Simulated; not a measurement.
# Nb2S4, r2SCAN: a self-consistent calculation at fixed positions

Program: an electronic-structure code (development build), plane waves with its own PAW datasets. The cell is a known structure type with other elements put in, at an estimated volume. It was generated, and needn't be a real material.

## Input

Lengths are in Å, energies in eV and positions fractional. Keys for the starting density, mixing and convergence are left out.

```yaml
crystal:
  lattice:
    - [1.6059752, 2.78162944, 0.0]
    - [-1.6059752, 2.78162944, 0.0]
    - [0.0, 0.0, 12.54189877]
  atoms:
    - { symbol: Nb, position: [0.3333, 0.3334, 0.25] }
    - { symbol: Nb, position: [0.6666, 0.6667, 0.75] }
    - { symbol: S, position: [0.3333, 0.3334, 0.621] }
    - { symbol: S, position: [0.6666, 0.6667, 0.121] }
    - { symbol: S, position: [0.3333, 0.3334, 0.879] }
    - { symbol: S, position: [0.6667, 0.6667, 0.379] }
kpoints:
  mp_grid: { grid: [6, 6, 2], shift: [0.0, 0.0, 0.5] }
magnetization:
  spin_polarized: false
scf:
  occupations: { method: fermi_dirac }
  lower_state_search: "off"
hamiltonian:
  pseudopotentials: { kind: paw }
  xc: r2scan
basis:
  ecutwfc: 500
```

## Result

- Free energy: -12757.4058 eV per cell, -2126.2343 eV per atom (its zero depends on the PAW datasets)
- Energy extrapolated to zero smearing: -12757.3369 eV per cell
- Valence electrons: 50
- k-points at the start of the run: 36
- Spin: not polarised

Electrons near each atom are the smooth valence density's integral over a sphere (radii in Å: Nb 1.40, S 1.32). The spheres may overlap, only waves up to 11 Å⁻¹ are summed, and the values aren't ionic charges.

| Atom | Electrons |
|---|---|
| Nb 1 | 11.55 |
| Nb 2 | 11.55 |
| S 3 | 5.47 |
| S 4 | 5.47 |
| S 5 | 5.47 |
| S 6 | 5.47 |

Long-wave Fourier components of the smooth valence density, as its integral over the cell times exp(-iG·r), in electrons:

| h k l | d, Å | Re | Im |
|---|---|---|---|
| 0 0 2 | 6.271 | -20.8 | 0.00 |
| 0 0 4 | 3.135 | 2.91 | 0.00 |
| 0 1 0 | 2.782 | -10.8 | 0.00 |
| 1 0 0 | 2.782 | -10.8 | 0.00 |
| 1 1 0 | 2.782 | -10.8 | 0.00 |
| 0 1 1 | 2.716 | -5.13 | 0.00 |
| 0 1 -1 | 2.716 | 5.13 | 0.00 |
| 1 0 1 | 2.716 | -5.13 | 0.00 |
| 1 0 -1 | 2.716 | 5.13 | 0.00 |
| 1 1 1 | 2.716 | 5.13 | 0.00 |
| 1 1 -1 | 2.716 | -5.13 | 0.00 |
| 0 1 2 | 2.543 | 5.38 | 0.00 |
| 0 1 -2 | 2.543 | 5.38 | 0.00 |
| 1 0 2 | 2.543 | 5.38 | 0.00 |

This state isn't known to be the ground state.
